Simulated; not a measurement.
# P10Ce2, r2SCAN: a self-consistent calculation at fixed positions

Program: an electronic-structure code (development build), plane waves with its own PAW datasets. The cell is a slab in vacuum. It was generated, and needn't be a real material.

## Input

Lengths are in Å, energies in eV and positions fractional. Keys for the starting density, mixing and convergence are left out.

```yaml
crystal:
  lattice:
    - [4.771683, 0.0, 0.0]
    - [-1.332611, -5.171076, 0.0]
    - [0.0, 0.0, 25.05543024]
  atoms:
    - { symbol: P, position: [0.884713, 0.538062, 0.46451563] }
    - { symbol: P, position: [0.037619, 0.433404, 0.66075218] }
    - { symbol: P, position: [0.098943, 0.456095, 0.39871773] }
    - { symbol: P, position: [0.863527, 0.516956, 0.58063236] }
    - { symbol: Ce, position: [0.473942, 0.135229, 0.52745509] }
    - { symbol: Ce, position: [0.546521, 0.838044, 0.33924782] }
    - { symbol: P, position: [0.800737, 0.920027, 0.45213963] }
    - { symbol: P, position: [0.240289, 0.057375, 0.64114871] }
    - { symbol: P, position: [0.251368, 0.118717, 0.41471676] }
    - { symbol: P, position: [0.790156, 0.852678, 0.60505321] }
    - { symbol: P, position: [0.21183, 0.53189, 0.52952287] }
    - { symbol: P, position: [0.789622, 0.430225, 0.34311456] }
kpoints:
  mp_grid: { grid: [4, 4, 1], shift: [0.5, 0.5, 0.0] }
magnetization:
  spin_polarized: false
scf:
  occupations: { method: fermi_dirac }
  lower_state_search: standard
hamiltonian:
  pseudopotentials: { kind: paw }
  xc: r2scan
efield:
  axis: 3
  dipole_correction: true
  amplitude: 0.272
basis:
  ecutwfc: 500
```

## Result

- Free energy: -20772.5897 eV per cell, -1731.0491 eV per atom (its zero depends on the PAW datasets)
- Energy extrapolated to zero smearing: -20772.3417 eV per cell
- Valence electrons: 74
- k-points at the start of the run: 8
- Spin: not polarised

Electrons near each atom are the smooth valence density's integral over a sphere (radii in Å: P 1.39, Ce 1.40). The spheres may overlap, only waves up to 11 Å⁻¹ are summed, and the values aren't ionic charges.

| Atom | Electrons |
|---|---|
| P 1 | 5.03 |
| P 2 | 4.18 |
| P 3 | 5.35 |
| P 4 | 5.28 |
| Ce 5 | 9.35 |
| Ce 6 | 9.30 |
| P 7 | 4.65 |
| P 8 | 4.24 |
| P 9 | 4.67 |
| P 10 | 4.71 |
| P 11 | 4.87 |
| P 12 | 4.81 |

Long-wave Fourier components of the smooth valence density, as its integral over the cell times exp(-iG·r), in electrons:

| h k l | d, Å | Re | Im |
|---|---|---|---|
| 0 0 1 | 25.055 | -57.1 | -5.77 |
| 0 0 2 | 12.528 | 20.7 | 4.98 |
| 0 0 3 | 8.352 | 7.15 | 1.58 |
| 0 0 4 | 6.264 | -11.4 | -7.29 |
| 0 1 0 | 5.171 | 0.56 | -0.41 |
| 0 1 1 | 5.064 | 3.95 | 1.43 |
| 0 1 -1 | 5.064 | -5.20 | 2.43 |
| 0 0 5 | 5.011 | 0.09 | 7.27 |
| 0 1 2 | 4.780 | -3.72 | -4.73 |
| 0 1 -2 | 4.780 | 4.89 | -5.03 |
| 1 0 0 | 4.621 | -1.06 | 2.85 |
| 1 0 1 | 4.544 | 4.56 | 4.48 |
| 1 0 -1 | 4.544 | -3.34 | -7.57 |
| 0 1 3 | 4.397 | -0.41 | 6.74 |

This state isn't known to be the ground state.
